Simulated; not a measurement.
# Rb2MoNaF6, PBE with spin-orbit coupling: a self-consistent calculation at fixed positions

Program: an electronic-structure code (development build), plane waves with its own PAW datasets. The cell is strained, with displaced atoms. It was generated, and needn't be a real material.

## Input

Lengths are in Å, energies in eV and positions fractional. Keys for the starting density, mixing and convergence are left out.

```yaml
crystal:
  lattice:
    - [-0.098757, 4.319414, 4.338701]
    - [4.400064, -0.079078, 4.319021]
    - [4.278778, 4.178449, 0.042209]
  atoms:
    - { symbol: Rb, position: [0.272612, 0.226357, 0.254002] }
    - { symbol: Rb, position: [0.731209, 0.745997, 0.770663] }
    - { symbol: Mo, position: [0.01023, 0.010605, 0.984996] }
    - { symbol: Na, position: [0.50431, 0.480893, 0.498455] }
    - { symbol: F, position: [0.787082, 0.239443, 0.245592] }
    - { symbol: F, position: [0.237969, 0.762036, 0.235553] }
    - { symbol: F, position: [0.22953, 0.768759, 0.768312] }
    - { symbol: F, position: [0.783443, 0.265359, 0.749486] }
    - { symbol: F, position: [0.229682, 0.229443, 0.776295] }
    - { symbol: F, position: [0.777189, 0.757947, 0.218161] }
kpoints:
  mp_grid: { grid: [4, 4, 4], shift: [0.5, 0.5, 0.5] }
magnetization:
  noncollinear: true
  spin_orbit: true
scf:
  occupations: { method: cold, width: 0.1784 }
hamiltonian:
  pseudopotentials: { kind: paw_fr }
  xc: pbe
basis:
  ecutwfc: 420
```

## Result

- Free energy: -17837.4019 eV per cell, -1783.7402 eV per atom (its zero depends on the PAW datasets)
- Energy extrapolated to zero smearing: -17837.3630 eV per cell
- Valence electrons: 83
- k-points at the start of the run: 32
- Spin: spinor wavefunctions, with every site's spin moment under 0.01 μB

Electrons near each atom are the smooth valence density's integral over a sphere (radii in Å: Rb 1.40, Mo 1.40, Na 1.40, F 0.96). The spheres may overlap, only waves up to 11 Å⁻¹ are summed, and the values aren't ionic charges.

| Atom | Electrons |
|---|---|
| Rb 1 | 7.46 |
| Rb 2 | 7.46 |
| Mo 3 | 13.06 |
| Na 4 | 8.42 |
| F 5 | 6.71 |
| F 6 | 6.72 |
| F 7 | 6.72 |
| F 8 | 6.74 |
| F 9 | 6.78 |
| F 10 | 6.71 |

Long-wave Fourier components of the smooth valence density, as its integral over the cell times exp(-iG·r), in electrons:

| h k l | d, Å | Re | Im |
|---|---|---|---|
| 1 0 0 | 5.096 | 7.57 | -0.68 |
| 0 1 0 | 5.064 | 6.17 | -1.50 |
| 1 1 1 | 4.944 | 6.29 | -1.38 |
| 0 0 1 | 4.880 | 7.43 | 0.81 |
| 0 1 1 | 4.385 | 18.4 | 2.25 |
| 1 1 0 | 4.307 | 18.3 | -4.63 |
| 1 0 1 | 4.284 | 18.5 | 0.22 |
| 1 -1 0 | 3.145 | 12.5 | -2.45 |
| 1 2 1 | 3.082 | 11.7 | 0.12 |
| 1 0 -1 | 3.064 | 12.5 | -1.70 |
| 2 1 1 | 3.060 | 12.4 | -0.63 |
| 0 1 -1 | 3.016 | 12.0 | 2.30 |
| 1 1 2 | 2.989 | 11.9 | 3.57 |
| 0 2 1 | 2.672 | -3.86 | -1.62 |

A later search on this cell and these settings reached a state 139 meV per atom lower, so the state above isn't the ground state.
